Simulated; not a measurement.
# N2SbTh2, PBE: a self-consistent calculation at fixed positions

Program: an electronic-structure code (development build), plane waves with its own PAW datasets. The cell is disordered. It was generated, and needn't be a real material.

## Input

Lengths are in Å, energies in eV and positions fractional. Keys for the starting density, mixing and convergence are left out.

```yaml
crystal:
  lattice:
    - [5.342688, -0.27552, -0.41193]
    - [-0.259665, 4.496469, -0.946148]
    - [0.916884, -0.069896, 4.967265]
  atoms:
    - { symbol: "N", position: [0.637972, 0.351432, 0.179305] }
    - { symbol: "N", position: [0.930688, 0.441207, 0.374027] }
    - { symbol: Sb, position: [0.17893, 0.7454, 0.128168] }
    - { symbol: Th, position: [0.718764, 0.814307, 0.828482] }
    - { symbol: Th, position: [0.268222, 0.225083, 0.636861] }
kpoints:
  mp_grid: { grid: [4, 4, 4], shift: [0.5, 0.5, 0.5] }
magnetization:
  spin_polarized: false
scf:
  occupations: { method: gaussian, width: 0.1037 }
  lower_state_search: "off"
hamiltonian:
  pseudopotentials: { kind: paw }
  xc: pbe
basis:
  ecutwfc: 420
```

## Result

- Free energy: -33716.7533 eV per cell, -6743.3507 eV per atom (its zero depends on the PAW datasets)
- Energy extrapolated to zero smearing: -33716.7378 eV per cell
- Valence electrons: 49
- k-points at the start of the run: 32
- Spin: not polarised

Electrons near each atom are the smooth valence density's integral over a sphere (radii in Å: N 1.02, Sb 1.40, Th 1.40). The spheres may overlap, only waves up to 11 Å⁻¹ are summed, and the values aren't ionic charges.

| Atom | Electrons |
|---|---|
| N 1 | 4.41 |
| N 2 | 4.50 |
| Sb 3 | 13.30 |
| Th 4 | 8.52 |
| Th 5 | 8.54 |

Long-wave Fourier components of the smooth valence density, as its integral over the cell times exp(-iG·r), in electrons:

| h k l | d, Å | Re | Im |
|---|---|---|---|
| 1 0 0 | 5.323 | 4.01 | -6.06 |
| 0 0 1 | 4.902 | 5.85 | -3.40 |
| 0 1 0 | 4.473 | -3.07 | 6.16 |
| 1 0 1 | 3.775 | -4.18 | -5.10 |
| 0 1 -1 | 3.735 | -1.46 | 5.53 |
| 1 -1 0 | 3.546 | -4.72 | -6.51 |
| 1 0 -1 | 3.457 | 2.72 | 3.90 |
| 1 1 0 | 3.314 | 0.84 | 2.72 |
| 1 -1 1 | 3.254 | -12.3 | 13.9 |
| 0 1 1 | 2.994 | 4.19 | 15.8 |
| 1 1 -1 | 2.893 | 8.17 | 17.5 |
| 2 0 0 | 2.661 | -8.86 | -7.28 |
| 1 1 1 | 2.619 | 8.86 | -6.18 |
| 1 -1 -1 | 2.601 | 1.88 | -13.7 |

This state isn't known to be the ground state.
